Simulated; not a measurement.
# ZnCa2N2, a composed functional: a self-consistent calculation at fixed positions

Program: an electronic-structure code (development build), plane waves with its own PAW datasets. The cell is strained, with displaced atoms. It was generated, and needn't be a real material.

## Input

Lengths are in Å, energies in eV and positions fractional. Keys for the starting density, mixing and convergence are left out.

```yaml
crystal:
  lattice:
    - [-0.032987, 3.465992, -0.032502]
    - [3.537221, -0.032987, -0.022461]
    - [1.791787, 1.773907, -6.572079]
  atoms:
    - { symbol: Zn, position: [0.000217, 0.997707, 0.998605] }
    - { symbol: Ca, position: [0.337668, 0.342135, 0.324946] }
    - { symbol: Ca, position: [0.660408, 0.676925, 0.66931] }
    - { symbol: "N", position: [0.148623, 0.145392, 0.708129] }
    - { symbol: "N", position: [0.854971, 0.835699, 0.292104] }
kpoints:
  mp_grid: { grid: [5, 5, 3], shift: [0.5, 0.0, 0.0] }
magnetization:
  spin_polarized: false
scf:
  occupations: { method: fermi_dirac, width: 0.0466 }
  lower_state_search: "off"
hamiltonian:
  pseudopotentials: { kind: paw }
  xc: { exchange: rpw86, correlation: lda }
basis:
  ecutwfc: 420
```

## Result

- Free energy: -7890.1605 eV per cell, -1578.0321 eV per atom (its zero depends on the PAW datasets)
- Energy extrapolated to zero smearing: -7890.1605 eV per cell
- Valence electrons: 42
- k-points at the start of the run: 38
- Spin: not polarised

Electrons near each atom are the smooth valence density's integral over a sphere (radii in Å: Zn 1.40, Ca 1.40, N 1.02). The spheres may overlap, only waves up to 11 Å⁻¹ are summed, and the values aren't ionic charges.

| Atom | Electrons |
|---|---|
| Zn 1 | 11.71 |
| Ca 2 | 8.64 |
| Ca 3 | 8.64 |
| N 4 | 4.85 |
| N 5 | 4.85 |

Long-wave Fourier components of the smooth valence density, as the integral over the cell of the density times exp(-iG·r), in electrons:

| h k l | d, Å | Re | Im |
|---|---|---|---|
| 0 0 1 | 6.543 | 0.32 | -0.05 |
| 0 1 1 | 3.425 | 7.50 | 0.79 |
| 0 1 0 | 3.403 | 7.26 | 0.77 |
| 1 0 1 | 3.365 | 7.54 | -0.14 |
| 1 0 0 | 3.335 | 7.11 | -0.10 |
| 0 0 2 | 3.272 | -4.90 | -0.08 |
| 0 1 2 | 2.764 | 12.6 | -0.34 |
| 1 0 2 | 2.738 | 12.4 | 0.65 |
| 0 1 -1 | 2.730 | 12.3 | -1.14 |
| 1 0 -1 | 2.689 | 12.3 | -0.14 |
| 1 -1 0 | 2.499 | 22.9 | 0.08 |
| 1 1 1 | 2.452 | 22.4 | 0.11 |
| 1 -1 1 | 2.338 | 0.99 | -0.30 |
| 1 -1 -1 | 2.331 | 2.09 | -0.28 |

This state isn't known to be the ground state.
